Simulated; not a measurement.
# HoGa3, PBE: a self-consistent calculation at fixed positions

Program: an electronic-structure code (development build), plane waves with its own PAW datasets. The cell is strained, with displaced atoms. It was generated, and needn't be a real material.

## Input

Lengths are in Å, energies in eV and positions fractional. Keys for the starting density, mixing and convergence are left out.

```yaml
crystal:
  lattice:
    - [4.276271, -0.071996, 0.073969]
    - [-0.071996, 4.271045, -0.004084]
    - [0.073969, -0.004084, 4.352422]
  atoms:
    - { symbol: Ho, position: [0.031693, 0.937322, 0.043096] }
    - { symbol: Ga, position: [0.938308, 0.444964, 0.493743] }
    - { symbol: Ga, position: [0.503717, 0.039135, 0.508221] }
    - { symbol: Ga, position: [0.513249, 0.46327, 0.007828] }
kpoints:
  mp_grid: { grid: [4, 4, 4], shift: [0.0, 0.0, 0.0] }
magnetization:
  spin_polarized: false
scf:
  occupations: { method: fermi_dirac }
  lower_state_search: "off"
hamiltonian:
  pseudopotentials: { kind: paw }
  xc: pbe
basis:
  ecutwfc: 420
```

## Result

- Free energy: -22667.6454 eV per cell, -5666.9114 eV per atom (its zero depends on the PAW datasets)
- Energy extrapolated to zero smearing: -22667.3121 eV per cell
- Valence electrons: 60
- k-points at the start of the run: 36
- Spin: not polarised

Electrons near each atom are the smooth valence density's integral over a sphere (radii in Å: Ho 1.40, Ga 1.40). The spheres may overlap, only waves up to 11 Å⁻¹ are summed, and the values aren't ionic charges.

| Atom | Electrons |
|---|---|
| Ho 1 | 19.05 |
| Ga 2 | 12.03 |
| Ga 3 | 12.01 |
| Ga 4 | 11.97 |

Long-wave Fourier components of the smooth valence density, as its integral over the cell times exp(-iG·r), in electrons:

| h k l | d, Å | Re | Im |
|---|---|---|---|
| 0 0 1 | 4.351 | 5.32 | -4.87 |
| 1 0 0 | 4.273 | 4.78 | 1.86 |
| 0 1 0 | 4.269 | 5.18 | -2.27 |
| 1 0 1 | 3.102 | 3.96 | -9.60 |
| 1 -1 0 | 3.072 | 1.98 | -12.9 |
| 0 1 -1 | 3.049 | 1.69 | 10.5 |
| 0 1 1 | 3.046 | 4.28 | 6.14 |
| 1 0 -1 | 2.998 | 4.93 | -1.55 |
| 1 1 0 | 2.970 | 6.68 | 0.27 |
| 1 -1 1 | 2.540 | 31.7 | -9.89 |
| 1 -1 -1 | 2.480 | 34.7 | -3.59 |
| 1 1 1 | 2.480 | 33.0 | 2.99 |
| 1 1 -1 | 2.427 | 31.9 | 10.0 |
| 0 0 2 | 2.175 | 30.9 | -6.23 |

This state isn't known to be the ground state.
